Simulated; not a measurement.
# Pt2InCl, HSE06 with spin-orbit coupling: a self-consistent calculation at fixed positions

Program: an electronic-structure code (development build), plane waves with its own PAW datasets. The cell is a known structure type with other elements put in, then strained and with its atoms displaced. It was generated, and needn't be a real material.

## Input

Lengths are in Å, energies in eV and positions fractional. Keys for the starting density, mixing and convergence are left out.

```yaml
crystal:
  lattice:
    - [-0.047945, 3.513474, 3.401988]
    - [3.388827, -0.038999, 3.393042]
    - [3.339742, 3.455443, 0.010086]
  atoms:
    - { symbol: Pt, position: [0.240521, 0.266887, 0.281871] }
    - { symbol: Pt, position: [0.773774, 0.733017, 0.736219] }
    - { symbol: In, position: [0.992159, 0.010615, 0.982229] }
    - { symbol: Cl, position: [0.48637, 0.466486, 0.521543] }
kpoints:
  mp_grid: { grid: [3, 3, 3], shift: [0, 0, 0] }
magnetization:
  noncollinear: true
  spin_orbit: true
scf:
  occupations: { method: fermi_dirac }
hamiltonian:
  pseudopotentials: { kind: paw_fr }
  xc: hse06
basis:
  ecutwfc: 420
```

## Result

The hybrid ran on the mesh above. Its free energy and density were then corrected to a 5×5×5 mesh, by adding the change that a PBE run showed between the two meshes.

- Free energy: -31752.4137 eV per cell, -7938.1034 eV per atom (its zero depends on the PAW datasets)
- Valence electrons: 56
- k-points at the start of the run: 14
- Spin: spinor wavefunctions, with every site's spin moment under 0.01 μB

Electrons near each atom are the smooth valence density's integral over a sphere (radii in Å: Pt 1.40, In 1.40, Cl 1.28). The spheres may overlap, only waves up to 11 Å⁻¹ are summed, and the values aren't ionic charges.

| Atom | Electrons |
|---|---|
| Pt 1 | 16.73 |
| Pt 2 | 16.71 |
| In 3 | 11.33 |
| Cl 4 | 6.11 |

Long-wave Fourier components of the smooth valence density, as its integral over the cell times exp(-iG·r), in electrons:

| h k l | d, Å | Re | Im |
|---|---|---|---|
| 1 0 0 | 4.000 | 7.37 | -0.06 |
| 0 1 0 | 3.987 | 1.76 | -1.58 |
| 1 1 1 | 3.928 | 8.36 | -0.25 |
| 0 0 1 | 3.913 | 0.67 | 1.85 |
| 1 0 1 | 3.503 | -12.0 | 3.69 |
| 1 1 0 | 3.392 | -11.9 | 2.08 |
| 0 1 1 | 3.387 | -11.0 | 2.00 |
| 1 -1 0 | 2.470 | 25.8 | -0.37 |
| 2 1 1 | 2.444 | 25.6 | -1.08 |
| 0 1 -1 | 2.430 | 25.3 | 0.70 |
| 1 1 2 | 2.401 | 24.2 | -1.30 |
| 1 2 1 | 2.397 | 24.5 | -0.67 |
| 1 0 -1 | 2.396 | 24.6 | 0.32 |
| 2 0 1 | 2.119 | 2.42 | 1.19 |

This state isn't known to be the ground state.
